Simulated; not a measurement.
# Ir2B2Zr, PBE: a self-consistent calculation at fixed positions

Program: an electronic-structure code (development build), plane waves with its own PAW datasets. The cell is a known structure type with other elements put in, then strained and with its atoms displaced. It was generated, and needn't be a real material.

## Input

Lengths are in Å, energies in eV and positions fractional. Keys for the starting density, mixing and convergence are left out.

```yaml
crystal:
  lattice:
    - [0.007639, 3.643001, -0.003729]
    - [3.568696, 0.007639, 0.02337]
    - [1.754294, 1.830724, -5.057488]
  atoms:
    - { symbol: Ir, position: [0.810837, 0.267215, 0.492976] }
    - { symbol: Ir, position: [0.257983, 0.762811, 0.492414] }
    - { symbol: B, position: [0.410271, 0.380232, 0.260918] }
    - { symbol: B, position: [0.601415, 0.637759, 0.740156] }
    - { symbol: Zr, position: [0.996259, 0.985941, 0.012594] }
kpoints:
  mp_grid: { grid: [5, 5, 4], shift: [0.0, 0.0, 0.0] }
magnetization:
  spin_polarized: false
scf:
  occupations: { method: fermi_dirac }
  lower_state_search: "off"
hamiltonian:
  pseudopotentials: { kind: paw }
  xc: pbe
basis:
  ecutwfc: 420
```

## Result

- Free energy: -28367.7104 eV per cell, -5673.5421 eV per atom (its zero depends on the PAW datasets)
- Energy extrapolated to zero smearing: -28367.6695 eV per cell
- Valence electrons: 52
- k-points at the start of the run: 51
- Spin: not polarised

Electrons near each atom are the smooth valence density's integral over a sphere (radii in Å: Ir 1.40, B 1.15, Zr 1.40). The spheres may overlap, only waves up to 11 Å⁻¹ are summed, and the values aren't ionic charges.

| Atom | Electrons |
|---|---|
| Ir 1 | 16.71 |
| Ir 2 | 16.73 |
| B 3 | 3.13 |
| B 4 | 2.96 |
| Zr 5 | 9.87 |

Long-wave Fourier components of the smooth valence density, as its integral over the cell times exp(-iG·r), in electrons:

| h k l | d, Å | Re | Im |
|---|---|---|---|
| 0 0 1 | 5.067 | -19.1 | -2.01 |
| 1 0 1 | 3.430 | 1.42 | 0.34 |
| 1 0 0 | 3.426 | 7.66 | -0.52 |
| 0 1 0 | 3.380 | 4.11 | 0.75 |
| 0 1 1 | 3.352 | 4.81 | 0.19 |
| 1 1 1 | 2.555 | -9.09 | 4.28 |
| 1 -1 0 | 2.544 | -9.58 | 1.75 |
| 0 0 2 | 2.534 | 18.9 | 0.79 |
| 1 0 2 | 2.480 | 8.90 | -1.02 |
| 1 0 -1 | 2.474 | 3.14 | 1.11 |
| 0 1 -1 | 2.470 | 6.08 | 0.65 |
| 0 1 2 | 2.437 | 5.55 | -0.39 |
| 1 1 0 | 2.288 | 17.5 | -3.85 |
| 1 -1 1 | 2.283 | 17.4 | -1.67 |

This state isn't known to be the ground state.
